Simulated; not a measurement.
# Ti2Pb2O6, PBE: a self-consistent calculation at fixed positions

Program: an electronic-structure code (development build), plane waves with its own PAW datasets. The cell is disordered. It was generated, and needn't be a real material.

## Input

Lengths are in Å, energies in eV and positions fractional. Keys for the starting density, mixing and convergence are left out.

```yaml
crystal:
  lattice:
    - [5.123251, -0.04714, -0.14658]
    - [0.533451, 4.66746, 0.464301]
    - [0.354429, -2.622172, 5.760281]
  atoms:
    - { symbol: Ti, position: [0.6751, 0.205076, 0.768906] }
    - { symbol: Ti, position: [0.903829, 0.542049, 0.219572] }
    - { symbol: Pb, position: [0.213174, 0.850427, 0.632569] }
    - { symbol: Pb, position: [0.281889, 0.955705, 0.12216] }
    - { symbol: O, position: [0.396054, 0.320408, 0.455469] }
    - { symbol: O, position: [0.416494, 0.560052, 0.272823] }
    - { symbol: O, position: [0.22185, 0.456603, 0.894163] }
    - { symbol: O, position: [0.917071, 0.687568, 0.870317] }
    - { symbol: O, position: [0.990323, 0.411817, 0.565003] }
    - { symbol: O, position: [0.647974, 0.588188, 0.572116] }
kpoints:
  mp_grid: { grid: [4, 4, 3], shift: [0.0, 0.5, 0.5] }
magnetization:
  spin_polarized: false
scf:
  occupations: { method: fermi_dirac }
  lower_state_search: "off"
hamiltonian:
  pseudopotentials: { kind: paw }
  xc: pbe
basis:
  ecutwfc: 420
```

## Result

- Free energy: -32200.0386 eV per cell, -3220.0039 eV per atom (its zero depends on the PAW datasets)
- Energy extrapolated to zero smearing: -32199.8785 eV per cell
- Valence electrons: 88
- k-points at the start of the run: 24
- Spin: not polarised

Electrons near each atom are the smooth valence density's integral over a sphere (radii in Å: Ti 1.40, Pb 1.40, O 0.95). The spheres may overlap, only waves up to 11 Å⁻¹ are summed, and the values aren't ionic charges.

| Atom | Electrons |
|---|---|
| Ti 1 | 10.36 |
| Ti 2 | 10.41 |
| Pb 3 | 12.02 |
| Pb 4 | 11.99 |
| O 5 | 5.42 |
| O 6 | 5.48 |
| O 7 | 5.46 |
| O 8 | 5.42 |
| O 9 | 5.41 |
| O 10 | 5.42 |

Long-wave Fourier components of the smooth valence density, as the integral over the cell of the density times exp(-iG·r), in electrons:

| h k l | d, Å | Re | Im |
|---|---|---|---|
| 0 0 1 | 6.005 | -4.29 | 5.71 |
| 1 0 0 | 5.087 | 2.72 | -11.2 |
| 0 1 0 | 4.452 | -13.5 | 5.12 |
| 0 1 -1 | 4.289 | 2.32 | -3.47 |
| 1 0 1 | 4.021 | -2.12 | 0.41 |
| 1 0 -1 | 3.756 | 10.5 | -3.29 |
| 1 1 0 | 3.564 | 1.29 | -4.11 |
| 1 1 -1 | 3.388 | 4.74 | -4.63 |
| 1 -1 1 | 3.181 | -5.90 | -7.41 |
| 1 -1 0 | 3.171 | -12.7 | -18.0 |
| 0 1 1 | 3.131 | 9.83 | 7.36 |
| 0 0 2 | 3.003 | -8.06 | -10.3 |
| 0 1 -2 | 2.966 | -8.13 | 9.53 |
| 1 1 1 | 2.820 | -14.5 | 10.6 |

This state isn't known to be the ground state.
